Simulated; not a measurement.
# Rh2PbMn, HSE06: a self-consistent calculation at fixed positions

Program: an electronic-structure code (development build), plane waves with its own PAW datasets. The cell is strained, with displaced atoms. It was generated, and needn't be a real material.

## Input

Lengths are in Å, energies in eV and positions fractional. Keys for the starting density, mixing and convergence are left out.

```yaml
crystal:
  lattice:
    - [0.06935, 3.152403, 3.13968]
    - [3.14203, 0.091418, 3.117613]
    - [3.240561, 3.228866, -0.007113]
  atoms:
    - { symbol: Rh, position: [0.26978, 0.240282, 0.24777], spin: 1.0 }
    - { symbol: Rh, position: [0.752247, 0.77628, 0.72521], spin: 1.0 }
    - { symbol: Pb, position: [0.488063, 0.517973, 0.475436] }
    - { symbol: Mn, position: [0.031354, 0.998367, 0.987529], spin: 4.5 }
kpoints:
  mp_grid: { grid: [3, 3, 3], shift: [0, 0, 0] }
magnetization:
  spin_polarized: true
scf:
  occupations: { method: fermi_dirac }
hamiltonian:
  pseudopotentials: { kind: paw }
  xc: hse06
basis:
  ecutwfc: 420
```

## Result

The hybrid ran on the mesh above. Its free energy and density were then corrected to a 5×5×5 mesh, by adding the change that a PBE run showed between the two meshes.

- Free energy: -28619.0558 eV per cell, -7154.7639 eV per atom (its zero depends on the PAW datasets)
- Valence electrons: 63
- k-points at the start of the run: 14
- Spin: collinear
- Total spin moment of the cell: about 5.4 μB

Electrons near each atom are the smooth valence density's integral over a sphere (radii in Å: Rh 1.40, Pb 1.40, Mn 1.40). The spheres may overlap, only waves up to 11 Å⁻¹ are summed, and the values aren't ionic charges. The spin moments are the program's own, from other spheres that don't overlap.

| Atom | Electrons | Spin moment, μB |
|---|---|---|
| Rh 1 | 16.45 | 0.58 |
| Rh 2 | 16.45 | 0.58 |
| Pb 3 | 12.38 | -0.03 |
| Mn 4 | 14.27 | 4.15 |

Long-wave Fourier components of the smooth valence density, as its integral over the cell times exp(-iG·r), in electrons:

| h k l | d, Å | Re | Im |
|---|---|---|---|
| 0 0 1 | 3.700 | 0.81 | -0.63 |
| 1 1 1 | 3.689 | 2.83 | -2.30 |
| 1 0 0 | 3.583 | 1.02 | -2.79 |
| 0 1 0 | 3.549 | 5.41 | 0.96 |
| 0 1 1 | 3.153 | -3.91 | 0.54 |
| 1 0 1 | 3.142 | -3.97 | 0.18 |
| 1 1 0 | 3.132 | -3.85 | 0.42 |
| 1 1 2 | 2.287 | 29.7 | 1.94 |
| 1 0 -1 | 2.233 | 28.6 | -5.07 |
| 2 1 1 | 2.224 | 28.4 | -3.18 |
| 0 1 -1 | 2.212 | 28.2 | -3.96 |
| 1 2 1 | 2.212 | 28.6 | -2.15 |
| 1 -1 0 | 2.168 | 27.6 | -1.02 |
| 0 1 2 | 1.932 | 3.57 | 0.47 |

This state isn't known to be the ground state.
